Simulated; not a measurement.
# SrSn2Ag2, r2SCAN: a self-consistent calculation at fixed positions

Program: an electronic-structure code (development build), plane waves with its own PAW datasets. The cell is strained, with displaced atoms. It was generated, and needn't be a real material.

## Input

Lengths are in Å, energies in eV and positions fractional. Keys for the starting density, mixing and convergence are left out.

```yaml
crystal:
  lattice:
    - [0.061292, 4.631104, 0.005537]
    - [4.663197, 0.061292, 0.177106]
    - [2.139819, 2.339244, -5.842723]
  atoms:
    - { symbol: Sr, position: [0.037286, 0.978281, 0.996113] }
    - { symbol: Sn, position: [0.3773, 0.383407, 0.228321] }
    - { symbol: Sn, position: [0.589798, 0.600159, 0.762098] }
    - { symbol: Ag, position: [0.708098, 0.237865, 0.525191] }
    - { symbol: Ag, position: [0.263585, 0.767305, 0.485852] }
kpoints:
  mp_grid: { grid: [4, 4, 3], shift: [0.5, 0.0, 0.0] }
magnetization:
  spin_polarized: false
scf:
  occupations: { method: fermi_dirac }
  lower_state_search: "off"
hamiltonian:
  pseudopotentials: { kind: paw }
  xc: r2scan
basis:
  ecutwfc: 500
```

## Result

- Free energy: -30841.7897 eV per cell, -6168.3579 eV per atom (its zero depends on the PAW datasets)
- Energy extrapolated to zero smearing: -30841.7555 eV per cell
- Valence electrons: 76
- k-points at the start of the run: 24
- Spin: not polarised

Electrons near each atom are the smooth valence density's integral over a sphere (radii in Å: Sr 1.40, Sn 1.40, Ag 1.40). The spheres may overlap, only waves up to 11 Å⁻¹ are summed, and the values aren't ionic charges.

| Atom | Electrons |
|---|---|
| Sr 1 | 8.00 |
| Sn 2 | 12.34 |
| Sn 3 | 12.41 |
| Ag 4 | 18.12 |
| Ag 5 | 18.10 |

Long-wave Fourier components of the smooth valence density, as its integral over the cell times exp(-iG·r), in electrons:

| h k l | d, Å | Re | Im |
|---|---|---|---|
| 0 0 1 | 5.921 | -23.3 | 1.44 |
| 0 1 0 | 4.445 | -7.13 | 0.00 |
| 1 0 0 | 4.313 | -15.5 | -3.70 |
| 1 0 1 | 4.311 | -6.69 | -3.23 |
| 0 1 1 | 4.223 | -7.44 | -0.22 |
| 1 1 1 | 3.326 | -4.39 | 1.86 |
| 1 -1 0 | 3.239 | -4.49 | -3.70 |
| 0 1 -1 | 3.128 | 8.39 | 0.64 |
| 1 0 -1 | 3.005 | 20.5 | 0.38 |
| 1 0 2 | 3.003 | 16.6 | 0.87 |
| 1 1 0 | 2.970 | 32.2 | 1.86 |
| 0 0 2 | 2.961 | 12.9 | -2.42 |
| 1 -1 1 | 2.906 | 30.2 | 0.37 |
| 0 1 2 | 2.904 | 10.3 | 2.25 |

This state isn't known to be the ground state.
